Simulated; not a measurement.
# GeSrP2O8, PBE: a self-consistent calculation at fixed positions

Program: an electronic-structure code (development build), plane waves with its own PAW datasets. The cell is a known structure type with other elements put in, then strained and with its atoms displaced. It was generated, and needn't be a real material.

## Input

Lengths are in Å, energies in eV and positions fractional. Keys for the starting density, mixing and convergence are left out.

```yaml
crystal:
  lattice:
    - [3.963289, 2.516498, 0.040975]
    - [3.977544, -2.538873, 0.008933]
    - [0.615858, -0.050389, -7.633358]
  atoms:
    - { symbol: Ge, position: [0.953471, 0.969628, 0.008789] }
    - { symbol: Sr, position: [0.010804, 0.977158, 0.481673] }
    - { symbol: P, position: [0.338468, 0.406918, 0.811213] }
    - { symbol: P, position: [0.648911, 0.607187, 0.188762] }
    - { symbol: O, position: [0.217056, 0.257148, 0.96371] }
    - { symbol: O, position: [0.791945, 0.74837, 0.030846] }
    - { symbol: O, position: [0.327241, 0.327428, 0.609703] }
    - { symbol: O, position: [0.719946, 0.681112, 0.365444] }
    - { symbol: O, position: [0.766322, 0.228958, 0.82434] }
    - { symbol: O, position: [0.736688, 0.290203, 0.172355] }
    - { symbol: O, position: [0.242087, 0.774847, 0.18343] }
    - { symbol: O, position: [0.182264, 0.756737, 0.820252] }
kpoints:
  mp_grid: { grid: [4, 4, 3], shift: [0.5, 0.5, 0.0] }
magnetization:
  spin_polarized: false
scf:
  occupations: { method: fermi_dirac }
  lower_state_search: "off"
hamiltonian:
  pseudopotentials: { kind: paw }
  xc: pbe
basis:
  ecutwfc: 420
```

## Result

- Free energy: -13893.4035 eV per cell, -1157.7836 eV per atom (its zero depends on the PAW datasets)
- Energy extrapolated to zero smearing: -13893.4035 eV per cell
- Valence electrons: 82
- k-points at the start of the run: 24
- Spin: not polarised

Electrons near each atom are the smooth valence density's integral over a sphere (radii in Å: Ge 1.40, Sr 1.40, P 1.39, O 0.95). The spheres may overlap, only waves up to 11 Å⁻¹ are summed, and the values aren't ionic charges.

| Atom | Electrons |
|---|---|
| Ge 1 | 15.69 |
| Sr 2 | 7.92 |
| P 3 | 8.59 |
| P 4 | 9.75 |
| O 5 | 5.90 |
| O 6 | 6.18 |
| O 7 | 5.75 |
| O 8 | 5.90 |
| O 9 | 5.76 |
| O 10 | 6.13 |
| O 11 | 5.82 |
| O 12 | 6.02 |

Long-wave Fourier components of the smooth valence density, as its integral over the cell times exp(-iG·r), in electrons:

| h k l | d, Å | Re | Im |
|---|---|---|---|
| 0 0 1 | 7.637 | 20.5 | -2.04 |
| 0 1 0 | 4.270 | 8.25 | 3.36 |
| 1 0 0 | 4.252 | 15.5 | 3.41 |
| 1 1 0 | 3.959 | 18.1 | 7.87 |
| 0 0 2 | 3.818 | 9.99 | 0.63 |
| 0 1 1 | 3.810 | 17.8 | 1.16 |
| 1 0 1 | 3.762 | 20.8 | 4.65 |
| 1 0 -1 | 3.670 | -2.37 | 3.45 |
| 0 1 -1 | 3.649 | -4.69 | 1.31 |
| 1 1 1 | 3.627 | -3.69 | 3.50 |
| 1 1 -1 | 3.413 | 17.7 | 4.06 |
| 0 1 2 | 2.921 | 11.0 | 1.54 |
| 1 0 2 | 2.883 | 11.6 | 4.75 |
| 1 1 2 | 2.856 | -2.91 | 4.16 |

This state isn't known to be the ground state.
